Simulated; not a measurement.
# YRu2Ge2, PBE: a self-consistent calculation at fixed positions

Program: an electronic-structure code (development build), plane waves with its own PAW datasets. The cell is a known structure type with other elements put in, at an estimated volume. It was generated, and needn't be a real material.

## Input

Lengths are in Å, energies in eV and positions fractional. Keys for the starting density, mixing and convergence are left out.

```yaml
crystal:
  lattice:
    - [0.0, 4.2164, 0.0]
    - [4.2164, 0.0, 0.0]
    - [2.1082, 2.1082, -4.838201]
  atoms:
    - { symbol: "Y", position: [0.0, 0.0, 0.0] }
    - { symbol: Ru, position: [0.75, 0.25, 0.5] }
    - { symbol: Ru, position: [0.25, 0.75, 0.5] }
    - { symbol: Ge, position: [0.375, 0.375, 0.25] }
    - { symbol: Ge, position: [0.625, 0.625, 0.75] }
kpoints:
  mp_grid: { grid: [5, 5, 4], shift: [0.0, 0.0, 0.5] }
magnetization:
  spin_polarized: false
scf:
  occupations: { method: fermi_dirac, width: 0.0198 }
  lower_state_search: "off"
hamiltonian:
  pseudopotentials: { kind: paw }
  xc: pbe
basis:
  ecutwfc: 420
```

## Result

- Free energy: -24199.0929 eV per cell, -4839.8186 eV per atom (its zero depends on the PAW datasets)
- Energy extrapolated to zero smearing: -24199.0910 eV per cell
- Valence electrons: 71
- k-points at the start of the run: 30
- Spin: not polarised

Electrons near each atom are the smooth valence density's integral over a sphere (radii in Å: Y 1.40, Ru 1.40, Ge 1.40). The spheres may overlap, only waves up to 11 Å⁻¹ are summed, and the values aren't ionic charges.

| Atom | Electrons |
|---|---|
| Y 1 | 8.84 |
| Ru 2 | 15.45 |
| Ru 3 | 15.45 |
| Ge 4 | 13.60 |
| Ge 5 | 13.60 |

Long-wave Fourier components of the smooth valence density, as its integral over the cell times exp(-iG·r), in electrons:

| h k l | d, Å | Re | Im |
|---|---|---|---|
| 0 0 1 | 4.838 | -18.3 | 0.00 |
| 0 1 0 | 3.865 | -8.80 | 0.00 |
| 0 1 1 | 3.865 | -8.79 | 0.00 |
| 1 0 0 | 3.865 | -8.80 | 0.00 |
| 1 0 1 | 3.865 | -8.79 | 0.00 |
| 1 1 1 | 2.981 | 5.21 | 0.00 |
| 1 -1 0 | 2.981 | 5.20 | 0.00 |
| 0 1 2 | 2.562 | 16.7 | 0.00 |
| 0 1 -1 | 2.562 | 16.7 | 0.00 |
| 1 0 2 | 2.562 | 16.7 | 0.00 |
| 1 0 -1 | 2.562 | 16.7 | 0.00 |
| 1 1 0 | 2.538 | 20.4 | 0.00 |
| 1 1 2 | 2.538 | 20.4 | 0.00 |
| 1 -1 1 | 2.538 | 20.4 | 0.00 |

This state isn't known to be the ground state.
